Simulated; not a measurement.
# CsHgN3O6, PBE: a self-consistent calculation at fixed positions

Program: an electronic-structure code (development build), plane waves with its own PAW datasets. The cell is strained, with displaced atoms. It was generated, and needn't be a real material.

## Input

Lengths are in Å, energies in eV and positions fractional. Keys for the starting density, mixing and convergence are left out.

```yaml
crystal:
  lattice:
    - [5.55835, 0.000637, 0.018474]
    - [0.000637, 5.621084, -0.00388]
    - [0.018474, -0.00388, 5.696276]
  atoms:
    - { symbol: Cs, position: [0.004834, 0.985642, 0.992506] }
    - { symbol: Hg, position: [0.494139, 0.500524, 0.498864] }
    - { symbol: "N", position: [0.006373, 0.499038, 0.495631] }
    - { symbol: "N", position: [0.490847, 0.006851, 0.49234] }
    - { symbol: "N", position: [0.506628, 0.496995, 0.993327] }
    - { symbol: O, position: [0.010383, 0.244931, 0.51137] }
    - { symbol: O, position: [0.007979, 0.766038, 0.485441] }
    - { symbol: O, position: [0.499988, 0.991026, 0.242733] }
    - { symbol: O, position: [0.494988, 0.99373, 0.757862] }
    - { symbol: O, position: [0.247838, 0.483657, 0.976366] }
    - { symbol: O, position: [0.752914, 0.506133, 0.972577] }
kpoints:
  mp_grid: { grid: [3, 3, 3], shift: [0.0, 0.0, 0.0] }
magnetization:
  spin_polarized: false
scf:
  occupations: { method: fermi_dirac }
  lower_state_search: "off"
hamiltonian:
  pseudopotentials: { kind: paw }
  xc: pbe
basis:
  ecutwfc: 420
```

## Result

- Free energy: -24017.1749 eV per cell, -2183.3795 eV per atom (its zero depends on the PAW datasets)
- Energy extrapolated to zero smearing: -24016.9272 eV per cell
- Valence electrons: 80
- k-points at the start of the run: 14
- Spin: not polarised

Electrons near each atom are the smooth valence density's integral over a sphere (radii in Å: Cs 1.40, Hg 1.40, N 1.02, O 0.95). The spheres may overlap, only waves up to 11 Å⁻¹ are summed, and the values aren't ionic charges.

| Atom | Electrons |
|---|---|
| Cs 1 | 6.70 |
| Hg 2 | 18.44 |
| N 3 | 4.81 |
| N 4 | 4.80 |
| N 5 | 5.01 |
| O 6 | 5.50 |
| O 7 | 5.42 |
| O 8 | 5.51 |
| O 9 | 5.42 |
| O 10 | 5.48 |
| O 11 | 5.57 |

Long-wave Fourier components of the smooth valence density, as its integral over the cell times exp(-iG·r), in electrons:

| h k l | d, Å | Re | Im |
|---|---|---|---|
| 0 0 1 | 5.696 | -14.9 | 1.67 |
| 0 1 0 | 5.621 | -14.4 | 0.49 |
| 1 0 0 | 5.558 | -15.0 | -1.89 |
| 0 1 -1 | 4.004 | 5.21 | 1.69 |
| 0 1 1 | 3.998 | 7.04 | -1.17 |
| 1 0 1 | 3.991 | 5.83 | 1.68 |
| 1 0 -1 | 3.965 | 5.74 | 1.25 |
| 1 1 0 | 3.953 | 5.73 | 0.10 |
| 1 -1 0 | 3.952 | 7.26 | -0.15 |
| 1 -1 1 | 3.256 | -1.07 | -0.38 |
| 1 1 1 | 3.253 | -0.85 | -0.20 |
| 1 1 -1 | 3.242 | -2.67 | -0.56 |
| 1 -1 -1 | 3.238 | -0.29 | -1.27 |
| 0 0 2 | 2.848 | 31.0 | 3.81 |

This state isn't known to be the ground state.
